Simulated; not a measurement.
# Pr2Se6Yb2S, PBE: a self-consistent calculation at fixed positions

Program: an electronic-structure code (development build), plane waves with its own PAW datasets. The cell is a crystal's, with a point defect. It was generated, and needn't be a real material.

## Input

Lengths are in Å, energies in eV and positions fractional. Keys for the starting density, mixing and convergence are left out.

```yaml
crystal:
  lattice:
    - [4.240637, -0.019231, -0.021906]
    - [2.151577, -6.79539, -0.050039]
    - [0.053837, -0.059097, -10.352837]
  atoms:
    - { symbol: Pr, position: [0.769735, 0.50475, 0.741846] }
    - { symbol: Pr, position: [0.297291, 0.465273, 0.25402] }
    - { symbol: Se, position: [0.349783, 0.297195, 0.942734] }
    - { symbol: Se, position: [0.6675, 0.708187, 0.420769] }
    - { symbol: Se, position: [0.654779, 0.728423, 0.060779] }
    - { symbol: Se, position: [0.365161, 0.262326, 0.57063] }
    - { symbol: Yb, position: [0.99855, 0.033468, 0.995841] }
    - { symbol: Yb, position: [0.960195, 0.993905, 0.498066] }
    - { symbol: Se, position: [0.07597, 0.840253, 0.756464] }
    - { symbol: Se, position: [0.912042, 0.178572, 0.26778] }
    - { symbol: S, position: [0.067701, 0.555241, 0.503212] }
kpoints:
  mp_grid: { grid: [5, 3, 2], shift: [0.5, 0.5, 0.0] }
magnetization:
  spin_polarized: false
scf:
  occupations: { method: fermi_dirac }
  lower_state_search: "off"
hamiltonian:
  pseudopotentials: { kind: paw }
  xc: pbe
basis:
  ecutwfc: 420
```

## Result

- Free energy: -75187.6981 eV per cell, -6835.2453 eV per atom (its zero depends on the PAW datasets)
- Energy extrapolated to zero smearing: -75187.1141 eV per cell
- Valence electrons: 176
- k-points at the start of the run: 16
- Spin: not polarised

Electrons near each atom are the smooth valence density's integral over a sphere (radii in Å: Pr 1.40, Se 1.40, Yb 1.40, S 1.32). The spheres may overlap, only waves up to 11 Å⁻¹ are summed, and the values aren't ionic charges.

| Atom | Electrons |
|---|---|
| Pr 1 | 10.31 |
| Pr 2 | 10.35 |
| Se 3 | 15.04 |
| Se 4 | 15.57 |
| Se 5 | 14.91 |
| Se 6 | 15.23 |
| Yb 7 | 21.95 |
| Yb 8 | 22.10 |
| Se 9 | 15.05 |
| Se 10 | 15.17 |
| S 11 | 6.08 |

Long-wave Fourier components of the smooth valence density, as its integral over the cell times exp(-iG·r), in electrons:

| h k l | d, Å | Re | Im |
|---|---|---|---|
| 0 0 1 | 10.352 | -6.15 | -0.54 |
| 0 1 0 | 6.785 | 20.5 | -4.72 |
| 0 1 1 | 5.705 | -1.64 | -1.60 |
| 0 1 -1 | 5.645 | 7.31 | -5.74 |
| 0 0 2 | 5.176 | 36.3 | 5.52 |
| 0 1 2 | 4.138 | 29.6 | -0.89 |
| 0 1 -2 | 4.093 | 31.7 | -1.84 |
| 1 1 0 | 4.058 | 20.0 | 5.80 |
| 1 0 0 | 4.037 | 32.2 | 6.13 |
| 1 1 1 | 3.795 | -10.9 | -9.01 |
| 1 0 1 | 3.769 | 10.7 | -1.67 |
| 1 1 -1 | 3.761 | 15.0 | -9.19 |
| 1 0 -1 | 3.753 | -18.7 | -8.40 |
| 0 0 3 | 3.451 | 7.68 | -0.20 |

This state isn't known to be the ground state.
